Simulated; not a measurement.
# Au2K2F2, PBE: a self-consistent calculation at fixed positions

Program: an electronic-structure code (development build), plane waves with its own PAW datasets. The cell is a known structure type with other elements put in, then strained and with its atoms displaced. It was generated, and needn't be a real material.

## Input

Lengths are in Å, energies in eV and positions fractional. Keys for the starting density, mixing and convergence are left out.

```yaml
crystal:
  lattice:
    - [2.180356, 3.773394, 0.065998]
    - [-2.119744, 3.738399, -0.050841]
    - [0.245045, 0.018353, 9.027929]
  atoms:
    - { symbol: Au, position: [0.321942, 0.356555, 0.251524] }
    - { symbol: Au, position: [0.649073, 0.703246, 0.753611] }
    - { symbol: K, position: [0.014062, 0.004468, 0.98961] }
    - { symbol: K, position: [0.019108, 0.969282, 0.496437] }
    - { symbol: F, position: [0.309746, 0.346285, 0.758144] }
    - { symbol: F, position: [0.659271, 0.689588, 0.257752] }
kpoints:
  mp_grid: { grid: [5, 5, 2], shift: [0.5, 0.0, 0.5] }
magnetization:
  spin_polarized: false
scf:
  occupations: { method: fermi_dirac }
  lower_state_search: "off"
hamiltonian:
  pseudopotentials: { kind: paw }
  xc: pbe
basis:
  ecutwfc: 420
```

## Result

- Free energy: -30990.1716 eV per cell, -5165.0286 eV per atom (its zero depends on the PAW datasets)
- Energy extrapolated to zero smearing: -30990.1440 eV per cell
- Valence electrons: 70
- k-points at the start of the run: 25
- Spin: not polarised

Electrons near each atom are the smooth valence density's integral over a sphere (radii in Å: Au 1.40, K 1.40, F 0.96). The spheres may overlap, only waves up to 11 Å⁻¹ are summed, and the values aren't ionic charges.

| Atom | Electrons |
|---|---|
| Au 1 | 17.66 |
| Au 2 | 17.68 |
| K 3 | 7.83 |
| K 4 | 7.84 |
| F 5 | 6.58 |
| F 6 | 6.58 |

Long-wave Fourier components of the smooth valence density, as its integral over the cell times exp(-iG·r), in electrons:

| h k l | d, Å | Re | Im |
|---|---|---|---|
| 0 0 1 | 9.018 | 0.24 | 0.34 |
| 0 0 2 | 4.509 | -30.0 | 3.42 |
| 1 1 0 | 3.756 | -9.24 | 1.24 |
| 1 0 0 | 3.755 | -7.80 | -3.08 |
| 0 1 0 | 3.703 | -6.39 | 4.01 |
| 1 0 1 | 3.528 | -12.3 | -0.79 |
| 0 1 -1 | 3.481 | 12.7 | -4.83 |
| 1 1 1 | 3.471 | 12.7 | -2.72 |
| 1 1 -1 | 3.463 | -13.0 | 0.83 |
| 1 0 -1 | 3.407 | 11.8 | 0.80 |
| 0 1 1 | 3.372 | -12.3 | 2.01 |
| 0 0 3 | 3.006 | -0.58 | 0.67 |
| 1 0 2 | 2.958 | 26.6 | 0.50 |
| 0 1 -2 | 2.927 | 25.6 | -1.80 |

This state isn't known to be the ground state.
